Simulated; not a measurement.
# SbO6NdBa2Sn2Mg4, a composed functional: a self-consistent calculation at fixed positions

Program: an electronic-structure code (development build), plane waves with its own PAW datasets. The cell is a stack of two films. It was generated, and needn't be a real material.

## Input

Lengths are in Å, energies in eV and positions fractional. Keys for the starting density, mixing and convergence are left out.

```yaml
crystal:
  lattice:
    - [5.359491, -0.001293, 0.043359]
    - [-2.678626, -4.654469, -0.033025]
    - [0.101592, 0.030696, 12.67838]
  atoms:
    - { symbol: Sb, position: [0.410915, 0.286955, 0.05307] }
    - { symbol: O, position: [0.589207, 0.583827, 0.182897] }
    - { symbol: O, position: [0.337106, 0.749936, 0.420062] }
    - { symbol: O, position: [0.900521, 0.317696, 0.420606] }
    - { symbol: O, position: [0.106093, 0.124049, 0.169055] }
    - { symbol: O, position: [0.574905, 0.107674, 0.161644] }
    - { symbol: O, position: [0.937133, 0.766569, 0.423914] }
    - { symbol: Nd, position: [0.706764, 0.904651, 0.291374] }
    - { symbol: Ba, position: [0.0708, 0.576287, 0.185702] }
    - { symbol: Ba, position: [0.342124, 0.264534, 0.429027] }
    - { symbol: Sn, position: [0.584177, 0.850267, 0.604932] }
    - { symbol: Sn, position: [0.231318, 0.182804, 0.850452] }
    - { symbol: Mg, position: [0.204568, 0.170674, 0.681403] }
    - { symbol: Mg, position: [0.879634, 0.48869, 0.930606] }
    - { symbol: Mg, position: [0.869292, 0.504718, 0.563626] }
    - { symbol: Mg, position: [0.545562, 0.817443, 0.776676] }
kpoints:
  mp_grid: { grid: [4, 4, 2], shift: [0.0, 0.5, 0.0] }
magnetization:
  spin_polarized: false
scf:
  occupations: { method: fermi_dirac }
  lower_state_search: "off"
hamiltonian:
  pseudopotentials: { kind: paw }
  xc: { exchange: rpbe, correlation: lda }
basis:
  ecutwfc: 420
```

## Result

- Free energy: -49400.5340 eV per cell, -3087.5334 eV per atom (its zero depends on the PAW datasets)
- Energy extrapolated to zero smearing: -49400.2994 eV per cell
- Valence electrons: 153
- k-points at the start of the run: 16
- Spin: not polarised

Electrons near each atom are the smooth valence density's integral over a sphere (radii in Å: Sb 1.40, O 0.95, Nd 1.40, Ba 1.40, Sn 1.40, Mg 1.40). The spheres may overlap, only waves up to 11 Å⁻¹ are summed, and the values aren't ionic charges.

| Atom | Electrons |
|---|---|
| Sb 1 | 13.33 |
| O 2 | 5.77 |
| O 3 | 5.55 |
| O 4 | 5.60 |
| O 5 | 5.71 |
| O 6 | 5.69 |
| O 7 | 5.59 |
| Nd 8 | 11.82 |
| Ba 9 | 7.50 |
| Ba 10 | 7.53 |
| Sn 11 | 12.41 |
| Sn 12 | 12.56 |
| Mg 13 | 9.30 |
| Mg 14 | 8.88 |
| Mg 15 | 8.98 |
| Mg 16 | 9.19 |

Long-wave Fourier components of the smooth valence density, as its integral over the cell times exp(-iG·r), in electrons:

| h k l | d, Å | Re | Im |
|---|---|---|---|
| 0 0 1 | 12.677 | -7.07 | -8.80 |
| 0 0 2 | 6.338 | -3.07 | -5.39 |
| 0 1 0 | 4.655 | 3.00 | -8.93 |
| 1 0 0 | 4.646 | -10.9 | -0.82 |
| 1 -1 0 | 4.643 | 13.9 | 0.76 |
| 1 -1 1 | 4.383 | 9.16 | -10.8 |
| 1 0 1 | 4.378 | 4.36 | -13.5 |
| 0 1 -1 | 4.377 | -8.12 | -26.1 |
| 0 1 1 | 4.363 | -3.19 | -18.1 |
| 1 0 -1 | 4.346 | -15.6 | -9.49 |
| 1 -1 -1 | 4.337 | 11.4 | -20.2 |
| 0 0 3 | 4.226 | -13.9 | -2.24 |
| 1 -1 2 | 3.775 | -11.9 | -26.2 |
| 1 0 2 | 3.768 | 10.1 | 15.0 |

This state isn't known to be the ground state.
